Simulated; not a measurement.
# InCs2Sr6Na, r2SCAN: a self-consistent calculation at fixed positions

Program: an electronic-structure code (development build), plane waves with its own PAW datasets. The cell is a known structure type with other elements put in, at an estimated volume. It was generated, and needn't be a real material.

## Input

Lengths are in Å, energies in eV and positions fractional. Keys for the starting density, mixing and convergence are left out.

```yaml
crystal:
  lattice:
    - [0.0, 5.406467, 5.406467]
    - [5.406467, 0.0, 5.406467]
    - [5.406467, 5.406467, 0.0]
  atoms:
    - { symbol: In, position: [0.5, 0.5, 0.5] }
    - { symbol: Cs, position: [0.25, 0.25, 0.25] }
    - { symbol: Cs, position: [0.75, 0.75, 0.75] }
    - { symbol: Sr, position: [0.73859, 0.26141, 0.26141] }
    - { symbol: Sr, position: [0.26141, 0.73859, 0.26141] }
    - { symbol: Sr, position: [0.26141, 0.73859, 0.73859] }
    - { symbol: Sr, position: [0.73859, 0.26141, 0.73859] }
    - { symbol: Sr, position: [0.26141, 0.26141, 0.73859] }
    - { symbol: Sr, position: [0.73859, 0.73859, 0.26141] }
    - { symbol: Na, position: [0.0, 0.0, 0.0] }
kpoints:
  mp_grid: { grid: [3, 3, 3], shift: [0.0, 0.0, 0.0] }
magnetization:
  spin_polarized: false
scf:
  occupations: { method: cold, width: 0.0104 }
  lower_state_search: "off"
hamiltonian:
  pseudopotentials: { kind: paw }
  xc: r2scan
basis:
  ecutwfc: 500
```

## Result

- Free energy: -39788.5384 eV per cell, -3978.8538 eV per atom (its zero depends on the PAW datasets)
- Energy extrapolated to zero smearing: -39788.5380 eV per cell
- Valence electrons: 100
- k-points at the start of the run: 4
- Spin: not polarised

Electrons near each atom are the smooth valence density's integral over a sphere (radii in Å: In 1.40, Cs 1.40, Sr 1.40, Na 1.40). The spheres may overlap, only waves up to 11 Å⁻¹ are summed, and the values aren't ionic charges.

| Atom | Electrons |
|---|---|
| In 1 | 12.43 |
| Cs 2 | 6.73 |
| Cs 3 | 6.73 |
| Sr 4 | 8.28 |
| Sr 5 | 8.28 |
| Sr 6 | 8.28 |
| Sr 7 | 8.28 |
| Sr 8 | 8.28 |
| Sr 9 | 8.28 |
| Na 10 | 8.60 |

Long-wave Fourier components of the smooth valence density, as its integral over the cell times exp(-iG·r), in electrons:

| h k l | d, Å | Re | Im |
|---|---|---|---|
| 0 0 1 | 6.243 | -6.64 | 0.00 |
| 0 1 0 | 6.243 | -6.64 | 0.00 |
| 1 0 0 | 6.243 | -6.64 | 0.00 |
| 1 1 1 | 6.243 | -6.64 | 0.00 |
| 0 1 1 | 5.407 | 21.8 | 0.00 |
| 1 0 1 | 5.407 | 21.8 | 0.00 |
| 1 1 0 | 5.407 | 21.8 | 0.00 |
| 0 1 -1 | 3.823 | 13.6 | 0.00 |
| 1 0 -1 | 3.823 | 13.6 | 0.00 |
| 1 1 2 | 3.823 | 13.6 | 0.00 |
| 1 2 1 | 3.823 | 13.6 | 0.00 |
| 1 -1 0 | 3.823 | 13.6 | 0.00 |
| 2 1 1 | 3.823 | 13.6 | 0.00 |
| 0 1 2 | 3.260 | -0.87 | 0.00 |

This state isn't known to be the ground state.
